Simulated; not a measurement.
# VRh2Sn, a composed functional: a self-consistent calculation at fixed positions

Program: an electronic-structure code (development build), plane waves with its own PAW datasets. The cell is disordered. It was generated, and needn't be a real material.

## Input

Lengths are in Å, energies in eV and positions fractional. Keys for the starting density, mixing and convergence are left out.

```yaml
crystal:
  lattice:
    - [4.318796, -0.45858, -0.106491]
    - [0.155658, 3.788151, -0.013823]
    - [-0.366026, -0.295901, 3.84246]
  atoms:
    - { symbol: V, position: [0.389709, 0.314803, 0.157806] }
    - { symbol: Rh, position: [0.906803, 0.185244, 0.503871] }
    - { symbol: Rh, position: [0.472731, 0.791717, 0.681723] }
    - { symbol: Sn, position: [0.001981, 0.771879, 0.995647] }
kpoints:
  mp_grid: { grid: [4, 5, 5], shift: [0.5, 0.0, 0.5] }
magnetization:
  spin_polarized: false
scf:
  occupations: { method: fermi_dirac }
  lower_state_search: "off"
hamiltonian:
  pseudopotentials: { kind: paw }
  xc: { exchange: { rpbe: 0.59, pbe: 0.41 }, correlation: lyp }
basis:
  ecutwfc: 420
```

## Result

- Free energy: -21748.6637 eV per cell, -5437.1659 eV per atom (its zero depends on the PAW datasets)
- Energy extrapolated to zero smearing: -21748.5749 eV per cell
- Valence electrons: 61
- k-points at the start of the run: 50
- Spin: not polarised

Electrons near each atom are the smooth valence density's integral over a sphere (radii in Å: V 1.40, Rh 1.40, Sn 1.40). The spheres may overlap, only waves up to 11 Å⁻¹ are summed, and the values aren't ionic charges.

| Atom | Electrons |
|---|---|
| V 1 | 12.31 |
| Rh 2 | 16.51 |
| Rh 3 | 16.55 |
| Sn 4 | 12.85 |

Long-wave Fourier components of the smooth valence density, as its integral over the cell times exp(-iG·r), in electrons:

| h k l | d, Å | Re | Im |
|---|---|---|---|
| 1 0 0 | 4.306 | 0.53 | -1.55 |
| 0 0 1 | 3.831 | -2.89 | 4.00 |
| 0 1 0 | 3.768 | 5.78 | 1.35 |
| 1 0 -1 | 3.043 | 3.06 | -4.39 |
| 1 -1 0 | 2.946 | 2.04 | 8.38 |
| 0 1 -1 | 2.819 | 9.27 | 3.80 |
| 1 1 0 | 2.736 | 6.32 | -0.37 |
| 1 0 1 | 2.710 | -2.69 | -11.0 |
| 0 1 1 | 2.571 | -19.1 | 12.8 |
| 1 1 -1 | 2.391 | -20.1 | 17.1 |
| 1 -1 -1 | 2.345 | 16.4 | -11.1 |
| 1 -1 1 | 2.327 | -2.42 | -27.3 |
| 2 0 0 | 2.153 | 16.7 | 15.3 |
| 1 1 1 | 2.092 | 5.41 | 16.4 |

This state isn't known to be the ground state.
